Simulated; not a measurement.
# TiS, revPBE with spin-orbit coupling: a self-consistent calculation at fixed positions

Program: an electronic-structure code (development build), plane waves with its own PAW datasets. The cell is a known structure type with other elements put in, then strained and with its atoms displaced. It was generated, and needn't be a real material.

## Input

Lengths are in Å, energies in eV and positions fractional. Keys for the starting density, mixing and convergence are left out.

```yaml
crystal:
  lattice:
    - [-0.001098, 2.607222, 2.607256]
    - [2.604707, 0.000285, 2.605873]
    - [2.60514, 2.606272, -0.000148]
  atoms:
    - { symbol: Ti, position: [0.004843, 0.994718, 0.992035], spin: 1, spin_axis: [-0.0003, 0.7071, 0.70711] }
    - { symbol: S, position: [0.521797, 0.487246, 0.490647] }
kpoints:
  mp_grid: { grid: [6, 6, 6], shift: [0.0, 0.0, 0.0] }
magnetization:
  noncollinear: true
  spin_orbit: true
scf:
  occupations: { method: cold, width: 0.0217 }
hamiltonian:
  pseudopotentials: { kind: paw_fr }
  xc: revpbe
basis:
  ecutwfc: 420
```

## Result

- Free energy: -3409.5455 eV per cell, -1704.7727 eV per atom (its zero depends on the PAW datasets)
- Energy extrapolated to zero smearing: -3409.5455 eV per cell
- Valence electrons: 18
- k-points at the start of the run: 216
- Spin: spinor wavefunctions
- Total spin moment of the cell: about (0.0, 0.7, 0.7) μB

Electrons near each atom are the smooth valence density's integral over a sphere (radii in Å: Ti 1.40, S 1.32). The spheres may overlap, only waves up to 11 Å⁻¹ are summed, and the values aren't ionic charges. The spin moments are the program's own, under a smooth weight round each atom that overlaps its neighbours', so an atom can show some of a neighbour's spin and they needn't add up to the total.

| Atom | Electrons | Spin moment (x, y, z), μB |
|---|---|---|
| Ti 1 | 10.74 | 0.00, 0.54, 0.54 |
| S 2 | 5.49 | 0.00, 0.03, 0.03 |

Long-wave Fourier components of the smooth valence density, as its integral over the cell times exp(-iG·r), in electrons:

| h k l | d, Å | Re | Im |
|---|---|---|---|
| 1 0 0 | 3.011 | 4.67 | 0.16 |
| 0 0 1 | 3.009 | 4.64 | 0.21 |
| 1 1 1 | 3.009 | 4.64 | 0.39 |
| 0 1 0 | 3.009 | 4.65 | 0.02 |
| 1 1 0 | 2.607 | 8.42 | -0.09 |
| 1 0 1 | 2.607 | 8.41 | -0.02 |
| 0 1 1 | 2.606 | 8.38 | 0.81 |
| 2 1 1 | 1.844 | 4.86 | 0.03 |
| 1 0 -1 | 1.843 | 4.84 | -0.45 |
| 1 -1 0 | 1.843 | 4.84 | -0.39 |
| 0 1 -1 | 1.843 | 4.86 | -0.06 |
| 1 1 2 | 1.843 | 4.84 | 0.48 |
| 1 2 1 | 1.842 | 4.84 | 0.41 |
| 2 1 0 | 1.572 | 3.31 | -0.08 |

This state isn't known to be the ground state.
